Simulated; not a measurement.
# C2Li2, LDA: a self-consistent calculation at fixed positions

Program: an electronic-structure code (development build), plane waves with its own PAW datasets. The cell is strained, with displaced atoms. It was generated, and needn't be a real material.

## Input

Lengths are in Å, energies in eV and positions fractional. Keys for the starting density, mixing and convergence are left out.

```yaml
crystal:
  lattice:
    - [-1.805552, 2.372384, 2.671287]
    - [3.599048, -0.012478, 0.002991]
    - [1.789045, 2.373116, -2.683031]
  atoms:
    - { symbol: C, position: [0.132778, 0.007256, 0.133251] }
    - { symbol: C, position: [0.863348, 0.992096, 0.871543] }
    - { symbol: Li, position: [0.738153, 0.233951, 0.272289] }
    - { symbol: Li, position: [0.260346, 0.767842, 0.73419] }
kpoints:
  mp_grid: { grid: [5, 6, 5], shift: [0.0, 0.5, 0.0] }
magnetization:
  spin_polarized: false
scf:
  occupations: { method: fermi_dirac }
  lower_state_search: "off"
hamiltonian:
  pseudopotentials: { kind: paw }
  xc: lda
basis:
  ecutwfc: 420
```

## Result

- Free energy: -889.0052 eV per cell, -222.2513 eV per atom (its zero depends on the PAW datasets)
- Energy extrapolated to zero smearing: -889.0052 eV per cell
- Valence electrons: 14
- k-points at the start of the run: 75
- Spin: not polarised

Electrons near each atom are the smooth valence density's integral over a sphere (radii in Å: C 1.06, Li 1.40). The spheres may overlap, only waves up to 11 Å⁻¹ are summed, and the values aren't ionic charges.

| Atom | Electrons |
|---|---|
| C 1 | 4.22 |
| C 2 | 4.22 |
| Li 3 | 3.05 |
| Li 4 | 3.05 |

Long-wave Fourier components of the smooth valence density, as its integral over the cell times exp(-iG·r), in electrons:

| h k l | d, Å | Re | Im |
|---|---|---|---|
| 0 0 1 | 3.561 | 3.22 | -0.05 |
| 1 0 0 | 3.543 | 3.30 | 0.04 |
| 0 1 0 | 2.990 | 5.21 | 0.01 |
| 1 -1 -1 | 2.985 | 5.11 | 0.13 |
| 1 -1 0 | 2.877 | -0.57 | -0.01 |
| 0 1 1 | 2.858 | -0.83 | 0.06 |
| 1 0 -1 | 2.679 | 0.75 | 0.03 |
| 1 0 1 | 2.373 | 2.98 | -0.05 |
| 0 1 -1 | 1.965 | 4.53 | 0.07 |
| 2 -1 -1 | 1.956 | 4.47 | 0.16 |
| 1 -1 -2 | 1.956 | 4.39 | 0.21 |
| 1 1 0 | 1.953 | 4.32 | 0.02 |
| 1 -1 1 | 1.866 | 0.39 | 0.00 |
| 0 1 2 | 1.855 | 0.21 | -0.01 |

This state isn't known to be the ground state.
